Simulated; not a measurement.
# K2Nb2S8Ag4, BLYP: a self-consistent calculation at fixed positions

Program: an electronic-structure code (development build), plane waves with its own PAW datasets. The cell is a slab in vacuum. It was generated, and needn't be a real material.

## Input

Lengths are in Å, energies in eV and positions fractional. Keys for the starting density, mixing and convergence are left out.

```yaml
crystal:
  lattice:
    - [7.263882, 0.0, 0.0]
    - [-0.108376, -9.289992, 0.0]
    - [0.0, 0.0, 21.21183832]
  atoms:
    - { symbol: K, position: [0.754582, 0.507058, 0.59928037] }
    - { symbol: K, position: [0.258674, 0.675132, 0.45016993] }
    - { symbol: Nb, position: [0.743839, 0.844195, 0.49160514] }
    - { symbol: Nb, position: [0.245521, 0.257307, 0.44014011] }
    - { symbol: S, position: [0.760445, 0.010875, 0.4087322] }
    - { symbol: S, position: [0.253622, 0.029023, 0.40071963] }
    - { symbol: Ag, position: [0.734235, 0.939778, 0.59511771] }
    - { symbol: Ag, position: [0.234758, 0.336435, 0.55203194] }
    - { symbol: S, position: [0.003109, 0.897149, 0.55141994] }
    - { symbol: S, position: [0.986414, 0.301953, 0.49560173] }
    - { symbol: S, position: [0.479517, 0.889314, 0.54055724] }
    - { symbol: S, position: [0.503554, 0.295793, 0.4965602] }
    - { symbol: Ag, position: [0.999343, 0.053979, 0.45682529] }
    - { symbol: Ag, position: [0.499282, 0.056327, 0.47011663] }
    - { symbol: S, position: [0.752967, 0.636861, 0.45825162] }
    - { symbol: S, position: [0.2409, 0.559188, 0.59301615] }
kpoints:
  mp_grid: { grid: [3, 2, 1], shift: [0.5, 0.5, 0.0] }
magnetization:
  spin_polarized: false
scf:
  occupations: { method: fermi_dirac }
  lower_state_search: "off"
hamiltonian:
  pseudopotentials: { kind: paw }
  xc: blyp
efield:
  axis: 3
  dipole_correction: true
basis:
  ecutwfc: 420
```

## Result

- Free energy: -49892.8738 eV per cell, -3118.3046 eV per atom (its zero depends on the PAW datasets)
- Energy extrapolated to zero smearing: -49892.7254 eV per cell
- Valence electrons: 168
- k-points at the start of the run: 3
- Spin: not polarised

Electrons near each atom are the smooth valence density's integral over a sphere (radii in Å: K 1.40, Nb 1.40, S 1.32, Ag 1.40). The spheres may overlap, only waves up to 11 Å⁻¹ are summed, and the values aren't ionic charges.

| Atom | Electrons |
|---|---|
| K 1 | 7.78 |
| K 2 | 7.80 |
| Nb 3 | 12.28 |
| Nb 4 | 11.85 |
| S 5 | 5.83 |
| S 6 | 5.67 |
| Ag 7 | 18.50 |
| Ag 8 | 18.61 |
| S 9 | 5.59 |
| S 10 | 5.64 |
| S 11 | 5.85 |
| S 12 | 5.63 |
| Ag 13 | 18.86 |
| Ag 14 | 18.79 |
| S 15 | 5.60 |
| S 16 | 5.25 |

Long-wave Fourier components of the smooth valence density, as its integral over the cell times exp(-iG·r), in electrons:

| h k l | d, Å | Re | Im |
|---|---|---|---|
| 0 0 1 | 21.212 | -154 | 3.28 |
| 0 0 2 | 10.606 | 116 | -3.02 |
| 0 1 0 | 9.290 | 43.1 | -14.0 |
| 0 1 1 | 8.510 | -46.2 | 3.41 |
| 0 1 -1 | 8.510 | -33.4 | 24.8 |
| 1 0 0 | 7.263 | 0.33 | -0.40 |
| 0 0 3 | 7.071 | -68.6 | -2.56 |
| 0 1 2 | 6.988 | 41.3 | 4.51 |
| 0 1 -2 | 6.988 | 20.9 | -32.4 |
| 1 0 1 | 6.872 | -9.72 | 0.51 |
| 1 0 -1 | 6.872 | 9.81 | 3.09 |
| 1 0 2 | 5.993 | 13.9 | -2.93 |
| 1 0 -2 | 5.993 | -16.1 | -7.35 |
| 1 -1 0 | 5.755 | 32.4 | 29.9 |

This state isn't known to be the ground state.
